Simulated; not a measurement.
# Pd6Cd2O8, PBE: a self-consistent calculation at fixed positions

Program: an electronic-structure code (development build), plane waves with its own PAW datasets. The cell is a crystal's, with a point defect. It was generated, and needn't be a real material.

## Input

Lengths are in Å, energies in eV and positions fractional. Keys for the starting density, mixing and convergence are left out.

```yaml
crystal:
  lattice:
    - [6.005725, -0.003435, 0.102463]
    - [-0.003435, 5.761122, -0.182949]
    - [0.102463, -0.182949, 5.901509]
  atoms:
    - { symbol: Pd, position: [0.995447, 0.001165, 0.990697] }
    - { symbol: Cd, position: [0.464035, 0.489031, 0.49233] }
    - { symbol: Pd, position: [0.253137, 0.001226, 0.504483] }
    - { symbol: Pd, position: [0.520979, 0.765893, 0.031851] }
    - { symbol: Pd, position: [0.75058, 0.978522, 0.48632] }
    - { symbol: Cd, position: [0.509992, 0.267341, 0.003756] }
    - { symbol: Pd, position: [0.011191, 0.526896, 0.758295] }
    - { symbol: Pd, position: [0.997523, 0.492879, 0.270881] }
    - { symbol: O, position: [0.238545, 0.258078, 0.234589] }
    - { symbol: O, position: [0.236105, 0.740635, 0.762785] }
    - { symbol: O, position: [0.728534, 0.770442, 0.274882] }
    - { symbol: O, position: [0.741057, 0.256308, 0.739735] }
    - { symbol: O, position: [0.800798, 0.760117, 0.711682] }
    - { symbol: O, position: [0.750724, 0.248116, 0.240942] }
    - { symbol: O, position: [0.238578, 0.246096, 0.769471] }
    - { symbol: O, position: [0.257895, 0.737421, 0.241591] }
kpoints:
  mp_grid: { grid: [3, 3, 3], shift: [0.5, 0.5, 0.5] }
magnetization:
  spin_polarized: false
scf:
  occupations: { method: fermi_dirac }
  lower_state_search: "off"
hamiltonian:
  pseudopotentials: { kind: paw }
  xc: pbe
basis:
  ecutwfc: 420
```

## Result

- Free energy: -62868.8905 eV per cell, -3929.3057 eV per atom (its zero depends on the PAW datasets)
- Energy extrapolated to zero smearing: -62868.7075 eV per cell
- Valence electrons: 196
- k-points at the start of the run: 14
- Spin: not polarised

Electrons near each atom are the smooth valence density's integral over a sphere (radii in Å: Pd 1.40, Cd 1.40, O 0.95). The spheres may overlap, only waves up to 11 Å⁻¹ are summed, and the values aren't ionic charges.

| Atom | Electrons |
|---|---|
| Pd 1 | 16.89 |
| Cd 2 | 18.53 |
| Pd 3 | 17.25 |
| Pd 4 | 17.40 |
| Pd 5 | 18.15 |
| Cd 6 | 19.12 |
| Pd 7 | 17.81 |
| Pd 8 | 17.37 |
| O 9 | 5.59 |
| O 10 | 5.63 |
| O 11 | 5.84 |
| O 12 | 5.57 |
| O 13 | 5.66 |
| O 14 | 5.59 |
| O 15 | 5.58 |
| O 16 | 5.59 |

Long-wave Fourier components of the smooth valence density, as its integral over the cell times exp(-iG·r), in electrons:

| h k l | d, Å | Re | Im |
|---|---|---|---|
| 1 0 0 | 6.003 | -1.65 | -1.49 |
| 0 0 1 | 5.890 | -1.71 | -4.37 |
| 0 1 0 | 5.753 | -2.02 | 0.54 |
| 1 0 1 | 4.279 | 2.19 | 10.5 |
| 0 1 -1 | 4.251 | 2.91 | -5.66 |
| 1 1 0 | 4.154 | -0.67 | 11.5 |
| 1 -1 0 | 4.152 | 4.32 | 0.98 |
| 1 0 -1 | 4.134 | -4.17 | -4.33 |
| 0 1 1 | 3.992 | 2.18 | -4.46 |
| 1 -1 1 | 3.510 | 6.96 | -3.87 |
| 1 1 -1 | 3.430 | 9.08 | -3.04 |
| 1 1 1 | 3.361 | -3.35 | -0.29 |
| 1 -1 -1 | 3.289 | -11.5 | -3.30 |
| 2 0 0 | 3.002 | 14.4 | 0.49 |

This state isn't known to be the ground state.
